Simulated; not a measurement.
# CdAs2F6, PBE: a self-consistent calculation at fixed positions

Program: an electronic-structure code (development build), plane waves with its own PAW datasets. The cell is a known structure type with other elements put in, then strained and with its atoms displaced. It was generated, and needn't be a real material.

## Input

Lengths are in Å, energies in eV and positions fractional. Keys for the starting density, mixing and convergence are left out.

```yaml
crystal:
  lattice:
    - [5.295539, 0.012552, -0.013002]
    - [-2.636899, 4.554902, 0.011776]
    - [-0.013108, 0.00614, 5.360035]
  atoms:
    - { symbol: Cd, position: [0.992907, 0.992066, 0.002843] }
    - { symbol: As, position: [0.333281, 0.65843, 0.505419] }
    - { symbol: As, position: [0.668392, 0.333125, 0.489163] }
    - { symbol: F, position: [0.630464, 0.993659, 0.289222] }
    - { symbol: F, position: [0.993271, 0.621672, 0.296503] }
    - { symbol: F, position: [0.369228, 0.372813, 0.289223] }
    - { symbol: F, position: [0.007896, 0.377133, 0.698194] }
    - { symbol: F, position: [0.378701, 0.996476, 0.706727] }
    - { symbol: F, position: [0.637818, 0.628375, 0.714745] }
kpoints:
  mp_grid: { grid: [4, 4, 4], shift: [0.0, 0.0, 0.0] }
magnetization:
  spin_polarized: false
scf:
  occupations: { method: fermi_dirac }
  lower_state_search: "off"
hamiltonian:
  pseudopotentials: { kind: paw }
  xc: pbe
basis:
  ecutwfc: 420
```

## Result

- Free energy: -22811.5174 eV per cell, -2534.6130 eV per atom (its zero depends on the PAW datasets)
- Energy extrapolated to zero smearing: -22811.5048 eV per cell
- Valence electrons: 92
- k-points at the start of the run: 36
- Spin: not polarised

Electrons near each atom are the smooth valence density's integral over a sphere (radii in Å: Cd 1.40, As 1.40, F 0.96). The spheres may overlap, only waves up to 11 Å⁻¹ are summed, and the values aren't ionic charges.

| Atom | Electrons |
|---|---|
| Cd 1 | 18.66 |
| As 2 | 14.45 |
| As 3 | 14.40 |
| F 4 | 6.73 |
| F 5 | 6.74 |
| F 6 | 6.73 |
| F 7 | 6.75 |
| F 8 | 6.73 |
| F 9 | 6.72 |

Long-wave Fourier components of the smooth valence density, as its integral over the cell times exp(-iG·r), in electrons:

| h k l | d, Å | Re | Im |
|---|---|---|---|
| 0 0 1 | 5.360 | -18.1 | -0.80 |
| 1 0 0 | 4.589 | -0.02 | 1.19 |
| 1 -1 0 | 4.570 | 0.17 | 0.63 |
| 0 1 0 | 4.561 | -1.14 | 0.88 |
| 1 0 -1 | 3.491 | 24.7 | 0.93 |
| 1 -1 -1 | 3.487 | 27.3 | -0.18 |
| 1 0 1 | 3.481 | 26.7 | 0.54 |
| 0 1 1 | 3.478 | 26.0 | 1.08 |
| 0 1 -1 | 3.470 | 28.5 | 1.19 |
| 1 -1 1 | 3.469 | 26.4 | -0.93 |
| 0 0 2 | 2.680 | 4.55 | -0.09 |
| 2 -1 0 | 2.648 | 17.3 | 0.16 |
| 1 1 0 | 2.642 | 14.9 | 1.54 |
| 1 -2 0 | 2.631 | 16.0 | -0.98 |

This state isn't known to be the ground state.
